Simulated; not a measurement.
# Rb2Sc2S4, PBE: a self-consistent calculation at fixed positions

Program: an electronic-structure code (development build), plane waves with its own PAW datasets. The cell is a slab in vacuum. It was generated, and needn't be a real material.

## Input

Lengths are in Å, energies in eV and positions fractional. Keys for the starting density, mixing and convergence are left out.

```yaml
crystal:
  lattice:
    - [7.873622, 0.0, 0.0]
    - [-0.980815, -3.787656, 0.0]
    - [0.0, 0.0, 22.30720495]
  atoms:
    - { symbol: Rb, position: [0.976013, 0.128735, 0.40584288] }
    - { symbol: Rb, position: [0.907284, 0.61696, 0.56083369] }
    - { symbol: Sc, position: [0.45811, 0.847014, 0.48360852] }
    - { symbol: Sc, position: [0.379905, 0.279088, 0.61895719] }
    - { symbol: S, position: [0.67338, 0.52909, 0.44730138] }
    - { symbol: S, position: [0.558367, 0.917524, 0.59264346] }
    - { symbol: S, position: [0.290969, 0.810077, 0.38104281] }
    - { symbol: S, position: [0.240639, 0.230472, 0.52383142] }
kpoints:
  mp_grid: { grid: [3, 5, 1], shift: [0.0, 0.5, 0.0] }
magnetization:
  spin_polarized: false
scf:
  occupations: { method: gaussian, width: 0.0424 }
  lower_state_search: "off"
hamiltonian:
  pseudopotentials: { kind: paw }
  xc: pbe
efield:
  axis: 3
  dipole_correction: true
basis:
  ecutwfc: 420
```

## Result

- Free energy: -14423.0348 eV per cell, -1802.8794 eV per atom (its zero depends on the PAW datasets)
- Energy extrapolated to zero smearing: -14423.0307 eV per cell
- Valence electrons: 64
- k-points at the start of the run: 8
- Spin: not polarised

Electrons near each atom are the smooth valence density's integral over a sphere (radii in Å: Rb 1.40, Sc 1.40, S 1.32). The spheres may overlap, only waves up to 11 Å⁻¹ are summed, and the values aren't ionic charges.

| Atom | Electrons |
|---|---|
| Rb 1 | 7.50 |
| Rb 2 | 7.48 |
| Sc 3 | 9.49 |
| Sc 4 | 9.66 |
| S 5 | 5.30 |
| S 6 | 5.46 |
| S 7 | 5.07 |
| S 8 | 5.38 |

Long-wave Fourier components of the smooth valence density, as its integral over the cell times exp(-iG·r), in electrons:

| h k l | d, Å | Re | Im |
|---|---|---|---|
| 0 0 1 | 22.307 | -55.0 | 2.70 |
| 0 0 2 | 11.154 | 32.8 | -3.83 |
| 1 0 0 | 7.622 | -11.2 | -7.76 |
| 0 0 3 | 7.436 | -8.40 | 2.93 |
| 1 0 1 | 7.213 | 10.6 | -0.96 |
| 1 0 -1 | 7.213 | 8.52 | 11.9 |
| 1 0 2 | 6.293 | -7.59 | 8.36 |
| 1 0 -2 | 6.293 | -4.05 | -9.23 |
| 0 0 4 | 5.577 | -8.15 | -0.64 |
| 1 0 3 | 5.323 | 4.59 | -8.90 |
| 1 0 -3 | 5.323 | 0.48 | 1.87 |
| 1 0 4 | 4.501 | -3.68 | 1.26 |
| 1 0 -4 | 4.501 | -0.01 | 5.77 |
| 0 0 5 | 4.461 | 12.7 | -1.93 |

This state isn't known to be the ground state.
